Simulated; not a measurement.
# NdO3, a composed functional: a self-consistent calculation at fixed positions

Program: an electronic-structure code (development build), plane waves with its own PAW datasets. The system is an isolated atom, molecule or cluster in a periodic box.

## Input

Lengths are in Å, energies in eV and positions fractional. Keys for the starting density, mixing and convergence are left out.

```yaml
crystal:
  lattice:
    - [12.594513, 0.0, 0.0]
    - [0.0, 10.999649, 0.0]
    - [0.0, 0.0, 11.274523]
  atoms:
    - { symbol: Nd, position: [0.497694251, 0.558212899, 0.493924912], spin: 3 }
    - { symbol: O, position: [0.340735838, 0.54742258, 0.380628252] }
    - { symbol: O, position: [0.516139392, 0.390139888, 0.619371748] }
    - { symbol: O, position: [0.659264162, 0.609860112, 0.404375537] }
kpoints:
  mp_grid: { grid: [1, 1, 1], shift: [0.0, 0.0, 0.0] }
magnetization:
  spin_polarized: true
scf:
  occupations: { method: gaussian, width: 0.0141 }
hamiltonian:
  pseudopotentials: { kind: paw }
  xc: { exchange: rpbe, correlation: pbe }
basis:
  ecutwfc: 420
```

## Result

- Free energy: -9043.0212 eV per cell, -2260.7553 eV per atom (its zero depends on the PAW datasets)
- Energy extrapolated to zero smearing: -9043.0212 eV per cell
- Valence electrons: 32
- k-points at the start of the run: 1
- Spin: collinear
- Total spin moment of the cell: about 0.0 μB

Electrons near each atom are the smooth valence density's integral over a sphere (radii in Å: Nd 1.40, O 0.95). The spheres may overlap, only waves up to 11 Å⁻¹ are summed, and the values aren't ionic charges. The spin moments are the program's own, from other spheres that don't overlap.

| Atom | Electrons | Spin moment, μB |
|---|---|---|
| Nd 1 | 11.49 | 2.94 |
| O 2 | 5.29 | -0.98 |
| O 3 | 5.30 | -0.96 |
| O 4 | 5.30 | -0.96 |

Long-wave Fourier components of the smooth valence density, as its integral over the cell times exp(-iG·r), in electrons:

| h k l | d, Å | Re | Im |
|---|---|---|---|
| 1 0 0 | 12.595 | -25.2 | 0.47 |
| 0 0 1 | 11.274 | -26.4 | -4.02 |
| 0 1 0 | 11.000 | -26.9 | 6.11 |
| 1 0 1 | 8.400 | 20.1 | -0.35 |
| 1 0 -1 | 8.400 | 22.2 | -1.19 |
| 1 1 0 | 8.285 | 19.9 | -2.65 |
| 1 -1 0 | 8.285 | 22.5 | 3.93 |
| 0 1 1 | 7.873 | 28.4 | -1.94 |
| 0 1 -1 | 7.873 | 16.0 | -9.58 |
| 1 1 1 | 6.676 | -19.8 | 3.70 |
| 1 1 -1 | 6.676 | -13.6 | 3.11 |
| 1 -1 1 | 6.676 | -13.2 | -5.50 |
| 1 -1 -1 | 6.676 | -25.1 | -1.86 |
| 2 0 0 | 6.297 | 11.7 | -0.91 |

This state isn't known to be the ground state.
